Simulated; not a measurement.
# Nd2Mg2, r2SCAN +U: a self-consistent calculation at fixed positions

Program: an electronic-structure code (development build), plane waves with its own PAW datasets. The cell matches entry 1537774 of the Crystallography Open Database, at 0.975 times its volume per atom.

## Input

Lengths are in Å, energies in eV and positions fractional. Keys for the starting density, mixing and convergence are left out.

```yaml
crystal:
  lattice:
    - [3.83695273, 0.0, 0.0]
    - [0.0, 3.83695273, 0.0]
    - [0.0, 0.0, 7.67390546]
  atoms:
    - { symbol: Nd, position: [0.5, 0.5, 0.25], spin: 3.0 }
    - { symbol: Nd, position: [0.5, 0.5, 0.75], spin: -3.0 }
    - { symbol: Mg, position: [0.0, 0.0, 0.0] }
    - { symbol: Mg, position: [0.0, 0.0, 0.5] }
kpoints:
  mp_grid: { grid: [5, 5, 3], shift: [0.0, 0.0, 0.5] }
magnetization:
  spin_polarized: true
scf:
  occupations: { method: fermi_dirac }
hamiltonian:
  pseudopotentials: { kind: paw }
  xc: r2scan
  hubbard:
    projectors: all-electron-ortho-atomic
    sites: [{ species: Nd, l: f, u_eff: 4.83 }]
basis:
  ecutwfc: 500
```

## Result

- Free energy: -18543.1441 eV per cell, -4635.7860 eV per atom (its zero depends on the PAW datasets)
- Energy extrapolated to zero smearing: -18543.0948 eV per cell
- Valence electrons: 48
- k-points at the start of the run: 38 (the crystal's symmetry wasn't imposed)
- Spin: collinear
- Total spin moment of the cell: about 0.0 μB

Electrons near each atom are the smooth valence density's integral over a sphere (radii in Å: Nd 1.40, Mg 1.40). The spheres may overlap, only waves up to 11 Å⁻¹ are summed, and the values aren't ionic charges. The spin moments are the program's own, from other spheres that don't overlap.

| Atom | Electrons | Spin moment, μB |
|---|---|---|
| Nd 1 | 11.44 | 3.29 |
| Nd 2 | 11.44 | -3.29 |
| Mg 3 | 8.97 | 0.00 |
| Mg 4 | 8.97 | 0.00 |

Long-wave Fourier components of the smooth valence density, as its integral over the cell times exp(-iG·r), in electrons:

| h k l | d, Å | Re | Im |
|---|---|---|---|
| 0 0 2 | 3.837 | -1.05 | 0.00 |
| 0 1 0 | 3.837 | -1.00 | 0.00 |
| 1 0 0 | 3.837 | -1.00 | 0.00 |
| 0 1 2 | 2.713 | 24.7 | 0.00 |
| 0 1 -2 | 2.713 | 24.7 | 0.00 |
| 1 0 2 | 2.713 | 24.7 | 0.00 |
| 1 0 -2 | 2.713 | 24.7 | 0.00 |
| 1 1 0 | 2.713 | 24.7 | 0.00 |
| 1 -1 0 | 2.713 | 24.7 | 0.00 |
| 1 1 2 | 2.215 | 4.06 | 0.00 |
| 1 1 -2 | 2.215 | 4.06 | 0.00 |
| 1 -1 2 | 2.215 | 4.07 | 0.00 |
| 1 -1 -2 | 2.215 | 4.07 | 0.00 |
| 0 0 4 | 1.919 | 17.0 | 0.00 |

This state isn't known to be the ground state. An open f shell has many self-consistent states, and a run often ends in a higher one.
